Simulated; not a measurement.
# HgCl8B2, a composed functional: a self-consistent calculation at fixed positions

Program: an electronic-structure code (development build), plane waves with its own PAW datasets. The cell is a known structure type with other elements put in, then strained and with its atoms displaced. It was generated, and needn't be a real material.

## Input

Lengths are in Å, energies in eV and positions fractional. Keys for the starting density, mixing and convergence are left out.

```yaml
crystal:
  lattice:
    - [0.031405, 6.135007, 0.030523]
    - [7.57035, -3.028312, -0.061867]
    - [2.182608, -0.015807, -5.270844]
  atoms:
    - { symbol: Hg, position: [0.985042, 0.989473, 0.017337] }
    - { symbol: Cl, position: [0.617306, 0.215525, 0.058797] }
    - { symbol: Cl, position: [0.377257, 0.783851, 0.947992] }
    - { symbol: Cl, position: [0.785196, 0.557519, 0.125629] }
    - { symbol: Cl, position: [0.223501, 0.465245, 0.859383] }
    - { symbol: Cl, position: [0.389134, 0.232325, 0.462766] }
    - { symbol: Cl, position: [0.147076, 0.772901, 0.520118] }
    - { symbol: Cl, position: [0.623383, 0.769134, 0.5353] }
    - { symbol: Cl, position: [0.807718, 0.239371, 0.476356] }
    - { symbol: B, position: [0.640959, 0.289962, 0.318247] }
    - { symbol: B, position: [0.339879, 0.682982, 0.708561] }
kpoints:
  mp_grid: { grid: [3, 3, 4], shift: [0.5, 0.0, 0.0] }
magnetization:
  spin_polarized: false
scf:
  occupations: { method: fermi_dirac }
  lower_state_search: "off"
hamiltonian:
  pseudopotentials: { kind: paw }
  xc: { exchange: { rpw86: 0.16, rpbe: 0.84 }, correlation: lda }
basis:
  ecutwfc: 420
```

## Result

- Free energy: -23082.3866 eV per cell, -2098.3988 eV per atom (its zero depends on the PAW datasets)
- Energy extrapolated to zero smearing: -23082.2618 eV per cell
- Valence electrons: 82
- k-points at the start of the run: 19
- Spin: not polarised

Electrons near each atom are the smooth valence density's integral over a sphere (radii in Å: Hg 1.40, Cl 1.28, B 1.15). The spheres may overlap, only waves up to 11 Å⁻¹ are summed, and the values aren't ionic charges.

| Atom | Electrons |
|---|---|
| Hg 1 | 18.30 |
| Cl 2 | 6.39 |
| Cl 3 | 6.36 |
| Cl 4 | 6.29 |
| Cl 5 | 6.66 |
| Cl 6 | 6.63 |
| Cl 7 | 6.41 |
| Cl 8 | 6.42 |
| Cl 9 | 6.83 |
| B 10 | 4.99 |
| B 11 | 4.39 |

Long-wave Fourier components of the smooth valence density, as its integral over the cell times exp(-iG·r), in electrons:

| h k l | d, Å | Re | Im |
|---|---|---|---|
| 0 1 0 | 6.991 | 9.82 | 1.91 |
| 1 0 0 | 5.646 | 5.10 | 2.39 |
| 1 -1 0 | 5.590 | 3.49 | -1.54 |
| 0 1 1 | 5.306 | 0.58 | -0.50 |
| 0 0 1 | 5.257 | 11.2 | -1.79 |
| 1 -1 -1 | 4.189 | 24.3 | 3.45 |
| 1 0 1 | 4.166 | 24.9 | -0.84 |
| 1 1 0 | 3.735 | 19.4 | 4.47 |
| 1 -2 0 | 3.687 | 19.7 | -2.78 |
| 0 2 1 | 3.633 | 25.7 | 0.06 |
| 1 1 1 | 3.609 | 11.7 | -0.16 |
| 1 -2 -1 | 3.594 | 9.67 | 2.32 |
| 1 0 -1 | 3.592 | 1.48 | 1.62 |
| 0 1 -1 | 3.586 | 15.7 | 4.03 |

This state isn't known to be the ground state.
